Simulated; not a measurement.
# TbMn2, PBE: a self-consistent calculation at fixed positions

Program: an electronic-structure code (development build), plane waves with its own PAW datasets. The cell is a known structure type with other elements put in, at an estimated volume. It was generated, and needn't be a real material.

## Input

Lengths are in Å, energies in eV and positions fractional. Keys for the starting density, mixing and convergence are left out.

```yaml
crystal:
  lattice:
    - [1.811382, 3.137401, 0.0]
    - [-1.811382, 3.137401, 0.0]
    - [0.0, 0.0, 4.222887]
  atoms:
    - { symbol: Tb, position: [0.0, 0.0, 0.0] }
    - { symbol: Mn, position: [0.3333, 0.3334, 0.5] }
    - { symbol: Mn, position: [0.6666, 0.6667, 0.5] }
kpoints:
  mp_grid: { grid: [6, 6, 4], shift: [0.0, 0.0, 0.0] }
magnetization:
  spin_polarized: false
scf:
  occupations: { method: fermi_dirac }
  lower_state_search: "off"
hamiltonian:
  pseudopotentials: { kind: paw }
  xc: pbe
basis:
  ecutwfc: 420
```

## Result

- Free energy: -17735.4565 eV per cell, -5911.8188 eV per atom (its zero depends on the PAW datasets)
- Energy extrapolated to zero smearing: -17735.0411 eV per cell
- Valence electrons: 49
- k-points at the start of the run: 39
- Spin: not polarised

Electrons near each atom are the smooth valence density's integral over a sphere (radii in Å: Tb 1.40, Mn 1.40). The spheres may overlap, only waves up to 11 Å⁻¹ are summed, and the values aren't ionic charges.

| Atom | Electrons |
|---|---|
| Tb 1 | 17.03 |
| Mn 2 | 15.49 |
| Mn 3 | 15.49 |

Long-wave Fourier components of the smooth valence density, as the integral over the cell of the density times exp(-iG·r), in electrons:

| h k l | d, Å | Re | Im |
|---|---|---|---|
| 0 0 1 | 4.223 | -10.2 | 0.00 |
| 0 1 0 | 3.137 | 1.29 | 0.00 |
| 1 0 0 | 3.137 | 1.29 | 0.00 |
| 1 1 0 | 3.137 | 1.30 | 0.00 |
| 0 1 1 | 2.518 | 19.2 | 0.00 |
| 0 1 -1 | 2.518 | 19.2 | 0.00 |
| 1 0 1 | 2.518 | 19.2 | 0.00 |
| 1 0 -1 | 2.518 | 19.2 | 0.00 |
| 1 1 1 | 2.518 | 19.2 | 0.00 |
| 1 1 -1 | 2.518 | 19.2 | 0.00 |
| 0 0 2 | 2.111 | 24.0 | 0.00 |
| 1 -1 0 | 1.811 | 20.0 | 0.01 |
| 1 2 0 | 1.811 | 20.0 | 0.00 |
| 2 1 0 | 1.811 | 20.0 | 0.00 |

This state isn't known to be the ground state. Spin polarisation was switched off, and a magnetic state may lie much lower.
